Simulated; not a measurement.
# B2YIr3, PBE: a self-consistent calculation at fixed positions

Program: an electronic-structure code (development build), plane waves with its own PAW datasets. The cell is strained, with displaced atoms. It was generated, and needn't be a real material.

## Input

Lengths are in Å, energies in eV and positions fractional. Keys for the starting density, mixing and convergence are left out.

```yaml
crystal:
  lattice:
    - [2.925727, 4.778869, 0.03577]
    - [2.769036, -4.688302, 0.152143]
    - [-0.085659, 0.038716, -3.163645]
  atoms:
    - { symbol: B, position: [0.335008, 0.660025, 0.008398] }
    - { symbol: B, position: [0.667327, 0.328965, 0.983821] }
    - { symbol: "Y", position: [0.998433, 0.993191, 0.991166] }
    - { symbol: Ir, position: [0.479037, 0.992909, 0.488537], spin: 1, spin_axis: [0.36058, 0.3932, -0.8458] }
    - { symbol: Ir, position: [0.988506, 0.494321, 0.512035], spin: 1, spin_axis: [0.86071, -0.20906, -0.46419] }
    - { symbol: Ir, position: [0.507908, 0.509328, 0.501528], spin: 1, spin_axis: [-0.35583, 0.75045, -0.55697] }
kpoints:
  mp_grid: { grid: [4, 4, 6], shift: [0.5, 0.0, 0.0] }
magnetization:
  noncollinear: true
  spin_orbit: false
scf:
  occupations: { method: fermi_dirac }
hamiltonian:
  pseudopotentials: { kind: paw }
  xc: pbe
basis:
  ecutwfc: 420
```

## Result

- Free energy: -39970.0763 eV per cell, -6661.6794 eV per atom (its zero depends on the PAW datasets)
- Energy extrapolated to zero smearing: -39970.0300 eV per cell
- Valence electrons: 68
- k-points at the start of the run: 96
- Spin: spinor wavefunctions, with every site's spin moment under 0.01 μB

Electrons near each atom are the smooth valence density's integral over a sphere (radii in Å: B 1.15, Y 1.40, Ir 1.40). The spheres may overlap, only waves up to 11 Å⁻¹ are summed, and the values aren't ionic charges.

| Atom | Electrons |
|---|---|
| B 1 | 3.03 |
| B 2 | 3.02 |
| Y 3 | 8.87 |
| Ir 4 | 16.19 |
| Ir 5 | 16.13 |
| Ir 6 | 16.23 |

Long-wave Fourier components of the smooth valence density, as its integral over the cell times exp(-iG·r), in electrons:

| h k l | d, Å | Re | Im |
|---|---|---|---|
| 1 0 0 | 4.947 | -7.94 | -0.04 |
| 0 1 0 | 4.803 | -7.94 | 1.19 |
| 1 -1 0 | 4.731 | -7.78 | -1.73 |
| 0 0 1 | 3.158 | -22.8 | 0.53 |
| 1 1 0 | 2.843 | -2.15 | -3.40 |
| 2 -1 0 | 2.798 | -2.46 | 1.10 |
| 0 1 -1 | 2.720 | 12.2 | 0.75 |
| 1 -2 0 | 2.719 | -2.28 | -1.53 |
| 1 0 -1 | 2.711 | 12.6 | -1.34 |
| 1 -1 1 | 2.659 | 12.1 | 1.17 |
| 1 0 1 | 2.616 | 11.5 | 1.53 |
| 1 -1 -1 | 2.596 | 11.5 | 0.61 |
| 0 1 1 | 2.564 | 11.7 | -1.53 |
| 2 0 0 | 2.473 | 26.5 | 2.55 |

This state isn't known to be the ground state.
